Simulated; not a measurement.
# Ag2GdIn, a composed functional: a self-consistent calculation at fixed positions

Program: an electronic-structure code (development build), plane waves with its own PAW datasets. The cell is strained, with displaced atoms. It was generated, and needn't be a real material.

## Input

Lengths are in Å, energies in eV and positions fractional. Keys for the starting density, mixing and convergence are left out.

```yaml
crystal:
  lattice:
    - [0.006419, 3.466116, 3.462554]
    - [3.458337, 0.011277, 3.457696]
    - [3.467575, 3.470495, 0.002039]
  atoms:
    - { symbol: Ag, position: [0.242912, 0.251969, 0.253159] }
    - { symbol: Ag, position: [0.771413, 0.73177, 0.749559] }
    - { symbol: Gd, position: [0.972309, 0.978249, 0.040366] }
    - { symbol: In, position: [0.48394, 0.491275, 0.521768] }
kpoints:
  mp_grid: { grid: [5, 5, 5], shift: [0.0, 0.5, 0.0] }
magnetization:
  spin_polarized: false
scf:
  occupations: { method: gaussian, width: 0.0303 }
  lower_state_search: "off"
hamiltonian:
  pseudopotentials: { kind: paw }
  xc: { exchange: slater, correlation: vwn5 }
basis:
  ecutwfc: 420
```

## Result

- Free energy: -29496.7719 eV per cell, -7374.1930 eV per atom (its zero depends on the PAW datasets)
- Energy extrapolated to zero smearing: -29496.7475 eV per cell
- Valence electrons: 69
- k-points at the start of the run: 63
- Spin: not polarised

Electrons near each atom are the smooth valence density's integral over a sphere (radii in Å: Ag 1.40, Gd 1.40, In 1.40). The spheres may overlap, only waves up to 11 Å⁻¹ are summed, and the values aren't ionic charges.

| Atom | Electrons |
|---|---|
| Ag 1 | 18.16 |
| Ag 2 | 18.17 |
| Gd 3 | 15.94 |
| In 4 | 11.53 |

Long-wave Fourier components of the smooth valence density, as its integral over the cell times exp(-iG·r), in electrons:

| h k l | d, Å | Re | Im |
|---|---|---|---|
| 1 1 1 | 4.003 | 3.10 | 0.56 |
| 0 0 1 | 4.000 | 2.89 | -1.97 |
| 1 0 0 | 3.994 | 6.07 | 1.18 |
| 0 1 0 | 3.986 | 1.55 | 1.15 |
| 1 0 1 | 3.463 | -7.39 | 0.24 |
| 0 1 1 | 3.460 | -7.48 | -3.25 |
| 1 1 0 | 3.459 | -8.13 | 4.76 |
| 1 1 2 | 2.453 | 35.7 | -2.64 |
| 2 1 1 | 2.450 | 35.5 | 1.70 |
| 1 0 -1 | 2.447 | 34.8 | 4.24 |
| 1 2 1 | 2.445 | 35.6 | 3.13 |
| 0 1 -1 | 2.445 | 35.0 | 5.68 |
| 1 -1 0 | 2.442 | 35.4 | -1.40 |
| 2 1 2 | 2.091 | 3.71 | -0.17 |

This state isn't known to be the ground state.
